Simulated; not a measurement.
# Eu4Mg8, PBE: a self-consistent calculation at fixed positions

Program: an electronic-structure code (development build), plane waves with its own PAW datasets. The cell is a known structure type with other elements put in, at an estimated volume. It was generated, and needn't be a real material.

## Input

Lengths are in Å, energies in eV and positions fractional. Keys for the starting density, mixing and convergence are left out.

```yaml
crystal:
  lattice:
    - [4.41944074, 8.83888149, 4.41944074]
    - [4.41944074, 0.0, 4.41944074]
    - [-4.41944074, 0.0, 4.41944074]
  atoms:
    - { symbol: Eu, position: [0.0, 0.0, 0.0], spin: 7.0 }
    - { symbol: Eu, position: [0.5, 0.0, 0.5], spin: -7.0 }
    - { symbol: Eu, position: [0.25, 0.25, 0.0], spin: 7.0 }
    - { symbol: Eu, position: [0.75, 0.25, 0.5], spin: -7.0 }
    - { symbol: Mg, position: [0.125, 0.625, 0.5] }
    - { symbol: Mg, position: [0.625, 0.625, 0.0] }
    - { symbol: Mg, position: [0.375, 0.625, 0.75] }
    - { symbol: Mg, position: [0.875, 0.625, 0.25] }
    - { symbol: Mg, position: [0.375, 0.625, 0.25] }
    - { symbol: Mg, position: [0.875, 0.625, 0.75] }
    - { symbol: Mg, position: [0.125, 0.125, 0.5] }
    - { symbol: Mg, position: [0.625, 0.125, 0.0] }
kpoints:
  mp_grid: { grid: [2, 4, 3], shift: [0.0, 0.0, 0.0] }
magnetization:
  spin_polarized: true
scf:
  occupations: { method: fermi_dirac }
hamiltonian:
  pseudopotentials: { kind: paw }
  xc: pbe
basis:
  ecutwfc: 420
```

## Result

- Free energy: -50458.1704 eV per cell, -4204.8475 eV per atom (its zero depends on the PAW datasets)
- Energy extrapolated to zero smearing: -50457.9569 eV per cell
- Valence electrons: 148
- k-points at the start of the run: 10
- Spin: collinear
- Total spin moment of the cell: about 0.0 μB

Electrons near each atom are the smooth valence density's integral over a sphere (radii in Å: Eu 1.40, Mg 1.40). The spheres may overlap, only waves up to 11 Å⁻¹ are summed, and the values aren't ionic charges. The spin moments are the program's own, from other spheres that don't overlap.

| Atom | Electrons | Spin moment, μB |
|---|---|---|
| Eu 1 | 14.77 | 6.92 |
| Eu 2 | 14.77 | -6.92 |
| Eu 3 | 14.77 | 6.92 |
| Eu 4 | 14.77 | -6.92 |
| Mg 5 | 8.90 | -0.01 |
| Mg 6 | 8.90 | 0.01 |
| Mg 7 | 8.91 | 0.00 |
| Mg 8 | 8.91 | 0.00 |
| Mg 9 | 8.91 | 0.00 |
| Mg 10 | 8.91 | 0.00 |
| Mg 11 | 8.90 | -0.01 |
| Mg 12 | 8.90 | 0.01 |

Long-wave Fourier components of the smooth valence density, as its integral over the cell times exp(-iG·r), in electrons:

| h k l | d, Å | Re | Im |
|---|---|---|---|
| 0 1 0 | 5.103 | 2.60 | -2.60 |
| 1 0 1 | 5.103 | 2.62 | -2.62 |
| 1 0 -1 | 5.103 | 2.62 | -2.62 |
| 2 1 0 | 5.103 | 2.60 | 2.60 |
| 1 -1 1 | 3.125 | 40.0 | 0.00 |
| 1 -1 -1 | 3.125 | 40.0 | 0.00 |
| 3 1 1 | 3.125 | 40.0 | 0.00 |
| 3 1 -1 | 3.125 | 40.0 | 0.00 |
| 0 0 2 | 3.125 | 40.1 | 0.00 |
| 2 2 0 | 3.125 | 40.0 | 0.00 |
| 2 -1 0 | 2.665 | 36.4 | -36.4 |
| 3 0 1 | 2.665 | 36.4 | 36.4 |
| 3 0 -1 | 2.665 | 36.4 | 36.4 |
| 4 1 0 | 2.665 | 36.4 | -36.4 |

This state isn't known to be the ground state.
